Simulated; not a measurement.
# Er2PtIn, PBE: a self-consistent calculation at fixed positions

Program: an electronic-structure code (development build), plane waves with its own PAW datasets. The cell is a known structure type with other elements put in, then strained and with its atoms displaced. It was generated, and needn't be a real material.

## Input

Lengths are in Å, energies in eV and positions fractional. Keys for the starting density, mixing and convergence are left out.

```yaml
crystal:
  lattice:
    - [3.306371, -0.000804, -0.06573]
    - [-0.000804, 3.360926, 0.022999]
    - [-0.143149, 0.050088, 7.505264]
  atoms:
    - { symbol: Er, position: [0.562363, 0.394343, 0.247145] }
    - { symbol: Er, position: [0.557297, 0.485407, 0.768016] }
    - { symbol: Pt, position: [0.984065, 0.03691, 0.011966] }
    - { symbol: In, position: [0.98388, 0.965241, 0.472103] }
kpoints:
  mp_grid: { grid: [5, 5, 3], shift: [0.0, 0.5, 0.0] }
magnetization:
  spin_polarized: false
scf:
  occupations: { method: fermi_dirac }
  lower_state_search: "off"
hamiltonian:
  pseudopotentials: { kind: paw }
  xc: pbe
basis:
  ecutwfc: 420
```

## Result

- Free energy: -42294.5123 eV per cell, -10573.6281 eV per atom (its zero depends on the PAW datasets)
- Energy extrapolated to zero smearing: -42293.9829 eV per cell
- Valence electrons: 75
- k-points at the start of the run: 38
- Spin: not polarised

Electrons near each atom are the smooth valence density's integral over a sphere (radii in Å: Er 1.40, Pt 1.40, In 1.40). The spheres may overlap, only waves up to 11 Å⁻¹ are summed, and the values aren't ionic charges.

| Atom | Electrons |
|---|---|
| Er 1 | 20.37 |
| Er 2 | 20.13 |
| Pt 3 | 17.08 |
| In 4 | 11.77 |

Long-wave Fourier components of the smooth valence density, as its integral over the cell times exp(-iG·r), in electrons:

| h k l | d, Å | Re | Im |
|---|---|---|---|
| 0 0 1 | 7.500 | 7.59 | -3.45 |
| 0 0 2 | 3.750 | -11.3 | 4.31 |
| 0 1 0 | 3.361 | -7.98 | -12.1 |
| 1 0 0 | 3.304 | -8.71 | 13.4 |
| 0 1 1 | 3.083 | -6.18 | -9.68 |
| 1 0 -1 | 3.068 | 0.97 | 3.29 |
| 0 1 -1 | 3.052 | 9.12 | 0.57 |
| 1 0 1 | 2.982 | 2.30 | -1.18 |
| 1 0 -2 | 2.529 | 39.3 | -6.37 |
| 0 1 2 | 2.520 | 36.1 | 6.58 |
| 0 0 3 | 2.500 | -1.61 | -4.45 |
| 0 1 -2 | 2.486 | 37.2 | 9.84 |
| 1 0 2 | 2.433 | 36.0 | -8.97 |
| 1 -1 0 | 2.356 | 30.4 | -13.8 |

This state isn't known to be the ground state.
